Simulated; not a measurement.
# Cu2P2, PBE +U: a self-consistent calculation at fixed positions

Program: an electronic-structure code (development build), plane waves with its own PAW datasets. The cell is a known structure type with other elements put in, at an estimated volume. It was generated, and needn't be a real material.

## Input

Lengths are in Å, energies in eV and positions fractional. Keys for the starting density, mixing and convergence are left out.

```yaml
crystal:
  lattice:
    - [2.4333017, 2.4333017, 0.0]
    - [-2.4333017, 2.4333017, 0.0]
    - [0.0, 0.0, 4.8666034]
  atoms:
    - { symbol: Cu, position: [0.0, 0.0, 0.0], spin: 2.0 }
    - { symbol: Cu, position: [0.5, 0.5, 0.5], spin: 2.0 }
    - { symbol: P, position: [0.0, 0.0, 0.5] }
    - { symbol: P, position: [0.5, 0.5, 0.0] }
kpoints:
  mp_grid: { grid: [5, 5, 4], shift: [0.5, 0.5, 0.0] }
magnetization:
  spin_polarized: true
scf:
  occupations: { method: fermi_dirac }
hamiltonian:
  pseudopotentials: { kind: paw }
  xc: pbe
  hubbard:
    projectors: all-electron-ortho-atomic
    sites: [{ species: Cu, l: d, u_eff: 6.22 }]
basis:
  ecutwfc: 420
```

## Result

- Free energy: -14759.0049 eV per cell, -3689.7512 eV per atom (its zero depends on the PAW datasets)
- Energy extrapolated to zero smearing: -14758.9721 eV per cell
- Valence electrons: 48
- k-points at the start of the run: 18
- Spin: collinear, with every site's spin moment under 0.01 μB

Electrons near each atom are the smooth valence density's integral over a sphere (radii in Å: Cu 1.40, P 1.39). The spheres may overlap, only waves up to 11 Å⁻¹ are summed, and the values aren't ionic charges.

| Atom | Electrons |
|---|---|
| Cu 1 | 18.81 |
| Cu 2 | 18.81 |
| P 3 | 4.55 |
| P 4 | 4.55 |

Long-wave Fourier components of the smooth valence density, as its integral over the cell times exp(-iG·r), in electrons:

| h k l | d, Å | Re | Im |
|---|---|---|---|
| 0 1 1 | 2.810 | 25.3 | 0.00 |
| 0 1 -1 | 2.810 | 25.3 | 0.00 |
| 1 0 1 | 2.810 | 25.3 | 0.00 |
| 1 0 -1 | 2.810 | 25.3 | 0.00 |
| 0 0 2 | 2.433 | 27.9 | 0.00 |
| 1 -1 0 | 2.433 | 27.9 | 0.00 |
| 1 1 0 | 2.433 | 27.9 | 0.00 |
| 2 0 0 | 1.721 | 19.9 | 0.00 |
| 1 1 2 | 1.721 | 19.9 | 0.00 |
| 1 1 -2 | 1.721 | 19.9 | 0.00 |
| 1 -1 2 | 1.721 | 19.9 | 0.00 |
| 1 -1 -2 | 1.721 | 19.9 | 0.00 |
| 0 2 0 | 1.721 | 19.9 | 0.00 |
| 0 1 3 | 1.467 | 17.1 | 0.00 |

This state isn't known to be the ground state.
